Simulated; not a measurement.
# H4Cl4As2Mn2Na2, PBE: a self-consistent calculation at fixed positions

Program: an electronic-structure code (development build), plane waves with its own PAW datasets. The cell is a stack of two films. It was generated, and needn't be a real material.

## Input

Lengths are in Å, energies in eV and positions fractional. Keys for the starting density, mixing and convergence are left out.

```yaml
crystal:
  lattice:
    - [4.076823, 0.00756, 0.013563]
    - [0.28289, 4.070039, 0.017464]
    - [0.060278, 0.073899, 18.185174]
  atoms:
    - { symbol: H, position: [0.772988, 0.591704, 0.045992] }
    - { symbol: H, position: [0.760276, 0.601028, 0.317962] }
    - { symbol: H, position: [0.595521, 0.771453, 0.182086] }
    - { symbol: H, position: [0.587902, 0.75857, 0.454444] }
    - { symbol: Cl, position: [0.924201, 0.444193, 0.094334] }
    - { symbol: Cl, position: [0.926938, 0.437291, 0.368655] }
    - { symbol: Cl, position: [0.423789, 0.937048, 0.228206] }
    - { symbol: Cl, position: [0.422927, 0.915388, 0.494752] }
    - { symbol: As, position: [0.984263, 0.36885, 0.863226] }
    - { symbol: As, position: [0.502645, 0.876244, 0.679788] }
    - { symbol: Mn, position: [0.999603, 0.880645, 0.775571] }
    - { symbol: Mn, position: [0.497038, 0.393746, 0.773074] }
    - { symbol: Na, position: [0.007238, 0.361092, 0.615425] }
    - { symbol: Na, position: [0.49807, 0.882963, 0.929968] }
kpoints:
  mp_grid: { grid: [5, 5, 1], shift: [0.0, 0.0, 0.5] }
magnetization:
  spin_polarized: false
scf:
  occupations: { method: fermi_dirac }
  lower_state_search: "off"
hamiltonian:
  pseudopotentials: { kind: paw }
  xc: pbe
basis:
  ecutwfc: 420
```

## Result

- Free energy: -24866.6379 eV per cell, -1776.1884 eV per atom (its zero depends on the PAW datasets)
- Energy extrapolated to zero smearing: -24866.4949 eV per cell
- Valence electrons: 110
- k-points at the start of the run: 13
- Spin: not polarised

Electrons near each atom are the smooth valence density's integral over a sphere (radii in Å: H 0.66, Cl 1.28, As 1.40, Mn 1.40, Na 1.40). The spheres may overlap, only waves up to 11 Å⁻¹ are summed, and the values aren't ionic charges.

| Atom | Electrons |
|---|---|
| H 1 | 0.88 |
| H 2 | 0.75 |
| H 3 | 0.80 |
| H 4 | 0.96 |
| Cl 5 | 6.41 |
| Cl 6 | 6.34 |
| Cl 7 | 6.37 |
| Cl 8 | 6.48 |
| As 9 | 14.05 |
| As 10 | 14.01 |
| Mn 11 | 14.25 |
| Mn 12 | 14.25 |
| Na 13 | 8.21 |
| Na 14 | 8.22 |

Long-wave Fourier components of the smooth valence density, as its integral over the cell times exp(-iG·r), in electrons:

| h k l | d, Å | Re | Im |
|---|---|---|---|
| 0 0 1 | 18.184 | 4.38 | 45.4 |
| 0 0 2 | 9.092 | -29.7 | 9.02 |
| 0 0 3 | 6.061 | -8.46 | -11.3 |
| 0 0 4 | 4.546 | -1.62 | -1.04 |
| 0 1 0 | 4.069 | -0.88 | 2.67 |
| 1 0 0 | 4.066 | -1.07 | 2.78 |
| 0 1 1 | 3.978 | -4.01 | -1.04 |
| 1 0 1 | 3.974 | 6.70 | 2.60 |
| 0 1 -1 | 3.964 | -5.79 | -4.72 |
| 1 0 -1 | 3.963 | 4.37 | 3.84 |
| 0 1 2 | 3.726 | 3.48 | -8.16 |
| 1 0 2 | 3.720 | 1.25 | 9.46 |
| 1 0 -2 | 3.704 | 4.62 | -8.46 |
| 0 1 -2 | 3.703 | -7.49 | 4.67 |

This state isn't known to be the ground state.
